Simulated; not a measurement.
# Cu4Si4Nd2, PBE: a self-consistent calculation at fixed positions

Program: an electronic-structure code (development build), plane waves with its own PAW datasets. The cell is a known structure type with other elements put in, at an estimated volume. It was generated, and needn't be a real material.

## Input

Lengths are in Å, energies in eV and positions fractional. Keys for the starting density, mixing and convergence are left out.

```yaml
crystal:
  lattice:
    - [0.0, 4.1030604, 0.0]
    - [8.2061208, 0.0, 0.0]
    - [2.0515302, 2.0515302, -5.05579027]
  atoms:
    - { symbol: Cu, position: [0.75, 0.125, 0.5], spin: 1.0 }
    - { symbol: Cu, position: [0.75, 0.625, 0.5], spin: 1.0 }
    - { symbol: Cu, position: [0.25, 0.375, 0.5], spin: 1.0 }
    - { symbol: Cu, position: [0.25, 0.875, 0.5], spin: 1.0 }
    - { symbol: Si, position: [0.3725, 0.18625, 0.255] }
    - { symbol: Si, position: [0.3725, 0.68625, 0.255] }
    - { symbol: Si, position: [0.6275, 0.31375, 0.745] }
    - { symbol: Si, position: [0.6275, 0.81375, 0.745] }
    - { symbol: Nd, position: [0.0, 0.0, 0.0], spin: 3.0 }
    - { symbol: Nd, position: [0.0, 0.5, 0.0], spin: 3.0 }
kpoints:
  mp_grid: { grid: [5, 3, 4], shift: [0.0, 0.0, 0.0] }
magnetization:
  spin_polarized: true
scf:
  occupations: { method: gaussian, width: 0.0233 }
hamiltonian:
  pseudopotentials: { kind: paw }
  xc: pbe
basis:
  ecutwfc: 420
```

## Result

- Free energy: -43711.3607 eV per cell, -4371.1361 eV per atom (its zero depends on the PAW datasets)
- Energy extrapolated to zero smearing: -43711.3602 eV per cell
- Valence electrons: 120
- k-points at the start of the run: 31
- Spin: collinear
- Total spin moment of the cell: about 6.5 μB

Electrons near each atom are the smooth valence density's integral over a sphere (radii in Å: Cu 1.40, Si 1.40, Nd 1.40). The spheres may overlap, only waves up to 11 Å⁻¹ are summed, and the values aren't ionic charges. The spin moments are the program's own, from other spheres that don't overlap.

| Atom | Electrons | Spin moment, μB |
|---|---|---|
| Cu 1 | 18.78 | -0.01 |
| Cu 2 | 18.78 | -0.01 |
| Cu 3 | 18.78 | -0.01 |
| Cu 4 | 18.78 | -0.01 |
| Si 5 | 3.51 | -0.01 |
| Si 6 | 3.51 | -0.01 |
| Si 7 | 3.51 | -0.01 |
| Si 8 | 3.51 | -0.01 |
| Nd 9 | 11.62 | 3.18 |
| Nd 10 | 11.62 | 3.18 |

Long-wave Fourier components of the smooth valence density, as its integral over the cell times exp(-iG·r), in electrons:

| h k l | d, Å | Re | Im |
|---|---|---|---|
| 0 0 1 | 5.056 | -48.1 | 0.00 |
| 0 2 0 | 3.802 | 11.8 | 0.00 |
| 0 2 1 | 3.802 | 11.8 | 0.00 |
| 1 0 0 | 3.802 | 11.8 | 0.00 |
| 1 0 1 | 3.802 | 11.8 | 0.00 |
| 1 2 1 | 2.901 | -41.1 | 0.00 |
| 1 -2 0 | 2.901 | -41.1 | 0.00 |
| 0 2 2 | 2.604 | 12.6 | 0.00 |
| 0 2 -1 | 2.604 | 12.6 | 0.00 |
| 1 0 2 | 2.604 | 12.7 | 0.00 |
| 1 0 -1 | 2.604 | 12.6 | 0.00 |
| 0 0 2 | 2.528 | 61.0 | 0.00 |
| 1 2 0 | 2.516 | 63.1 | 0.00 |
| 1 2 2 | 2.516 | 63.1 | 0.00 |

This state isn't known to be the ground state. An open f shell has many self-consistent states, and a run often ends in a higher one.
